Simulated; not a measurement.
# O4Na2Mn2, PBE: a self-consistent calculation at fixed positions

Program: an electronic-structure code (development build), plane waves with its own PAW datasets. The cell matches entry 1527919 of the Crystallography Open Database, at 0.999 times its volume per atom.

## Input

Lengths are in Å, energies in eV and positions fractional. Keys for the starting density, mixing and convergence are left out.

```yaml
crystal:
  lattice:
    - [4.7677909, 0.0, 0.0]
    - [0.0, 2.85067917, 0.0]
    - [0.0, 0.0, 6.30707769]
  atoms:
    - { symbol: O, position: [0.25, 0.75, 0.875] }
    - { symbol: O, position: [0.75, 0.25, 0.125] }
    - { symbol: Na, position: [0.25, 0.25, 0.125] }
    - { symbol: Na, position: [0.75, 0.75, 0.875] }
    - { symbol: Mn, position: [0.25, 0.25, 0.625] }
    - { symbol: Mn, position: [0.75, 0.75, 0.375] }
    - { symbol: O, position: [0.25, 0.75, 0.375] }
    - { symbol: O, position: [0.75, 0.25, 0.625] }
kpoints:
  mp_grid: { grid: [4, 6, 3], shift: [0.0, 0.5, 0.0] }
magnetization:
  spin_polarized: true
scf:
  occupations: { method: gaussian, width: 0.1506 }
hamiltonian:
  pseudopotentials: { kind: paw }
  xc: pbe
total_charge: -2
basis:
  ecutwfc: 420
```

## Result

- Free energy: -13021.2997 eV per cell, -1627.6625 eV per atom (its zero depends on the PAW datasets)
- Energy extrapolated to zero smearing: -13021.2988 eV per cell
- Valence electrons: 74
- k-points at the start of the run: 36 (the crystal's symmetry wasn't imposed)
- Spin: collinear
- Total spin moment of the cell: about 0.0 μB

Electrons near each atom are the smooth valence density's integral over a sphere (radii in Å: O 0.95, Na 1.40, Mn 1.40). The spheres may overlap, only waves up to 11 Å⁻¹ are summed, and the values aren't ionic charges. The spin moments are the program's own, from other spheres that don't overlap.

| Atom | Electrons | Spin moment, μB |
|---|---|---|
| O 1 | 5.76 | 0.17 |
| O 2 | 5.76 | -0.17 |
| Na 3 | 9.09 | 0.01 |
| Na 4 | 9.09 | -0.01 |
| Mn 5 | 14.54 | 3.94 |
| Mn 6 | 14.54 | -3.94 |
| O 7 | 5.76 | 0.05 |
| O 8 | 5.76 | -0.05 |

Long-wave Fourier components of the smooth valence density, as its integral over the cell times exp(-iG·r), in electrons:

| h k l | d, Å | Re | Im |
|---|---|---|---|
| 0 0 1 | 6.307 | -7.44 | 0.00 |
| 1 0 1 | 3.803 | 6.26 | 0.00 |
| 1 0 -1 | 3.803 | -6.26 | 0.00 |
| 1 0 2 | 2.630 | -15.1 | 0.00 |
| 1 0 -2 | 2.630 | 15.1 | 0.00 |
| 0 1 1 | 2.598 | 4.50 | 0.00 |
| 0 1 -1 | 2.598 | -4.50 | 0.00 |
| 1 1 0 | 2.447 | -14.8 | 0.00 |
| 1 -1 0 | 2.447 | 14.8 | 0.00 |
| 2 0 0 | 2.384 | -45.0 | 0.00 |
| 1 1 1 | 2.281 | 3.95 | 0.00 |
| 1 1 -1 | 2.281 | 3.95 | 0.00 |
| 1 -1 1 | 2.281 | -3.95 | 0.00 |
| 1 -1 -1 | 2.281 | -3.95 | 0.00 |

This state isn't known to be the ground state.
